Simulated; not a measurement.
# O, a composed functional: a self-consistent calculation at fixed positions

Program: an electronic-structure code (development build), plane waves with its own PAW datasets. The system is an isolated atom, molecule or cluster in a periodic box.

## Input

Lengths are in Å, energies in eV and positions fractional. Keys for the starting density, mixing and convergence are left out.

```yaml
crystal:
  lattice:
    - [8.643672, 0.0, 0.0]
    - [0.0, 9.57454, 0.0]
    - [0.0, 0.0, 9.608183]
  atoms:
    - { symbol: O, position: [0.275518, 0.250098, 0.77749] }
kpoints:
  mp_grid: { grid: [1, 1, 1], shift: [0.0, 0.0, 0.0] }
magnetization:
  spin_polarized: false
scf:
  occupations: { method: fermi_dirac, width: 0.0523 }
  lower_state_search: "off"
hamiltonian:
  pseudopotentials: { kind: paw }
  xc: { exchange: { pbe: 0.88, rpw86: 0.12 }, correlation: pbe }
basis:
  ecutwfc: 420
```

## Result

- Free energy: -560.8624 eV per cell, -560.8624 eV per atom (its zero depends on the PAW datasets)
- Energy extrapolated to zero smearing: -560.7625 eV per cell
- Valence electrons: 6
- k-points at the start of the run: 1
- Spin: not polarised

Electrons near each atom are the smooth valence density's integral over a sphere (radii in Å: O 0.95). The spheres may overlap, only waves up to 11 Å⁻¹ are summed, and the values aren't ionic charges.

| Atom | Electrons |
|---|---|
| O 1 | 5.00 |

Long-wave Fourier components of the smooth valence density, as its integral over the cell times exp(-iG·r), in electrons:

| h k l | d, Å | Re | Im |
|---|---|---|---|
| 0 0 1 | 9.608 | 0.99 | 5.69 |
| 0 1 0 | 9.575 | 0.00 | -5.77 |
| 1 0 0 | 8.644 | -0.91 | -5.65 |
| 0 1 1 | 6.782 | 5.47 | -0.96 |
| 0 1 -1 | 6.782 | -5.47 | -0.95 |
| 1 0 1 | 6.426 | 5.21 | -1.80 |
| 1 0 -1 | 6.426 | -5.51 | -0.07 |
| 1 1 0 | 6.416 | -5.44 | 0.88 |
| 1 -1 0 | 6.416 | 5.44 | -0.88 |
| 1 1 1 | 5.336 | -1.74 | -5.02 |
| 1 1 -1 | 5.336 | -0.06 | 5.31 |
| 1 -1 1 | 5.336 | 1.73 | 5.02 |
| 1 -1 -1 | 5.336 | 0.07 | -5.31 |
| 0 0 2 | 4.804 | -4.86 | 1.75 |

This state isn't known to be the ground state.
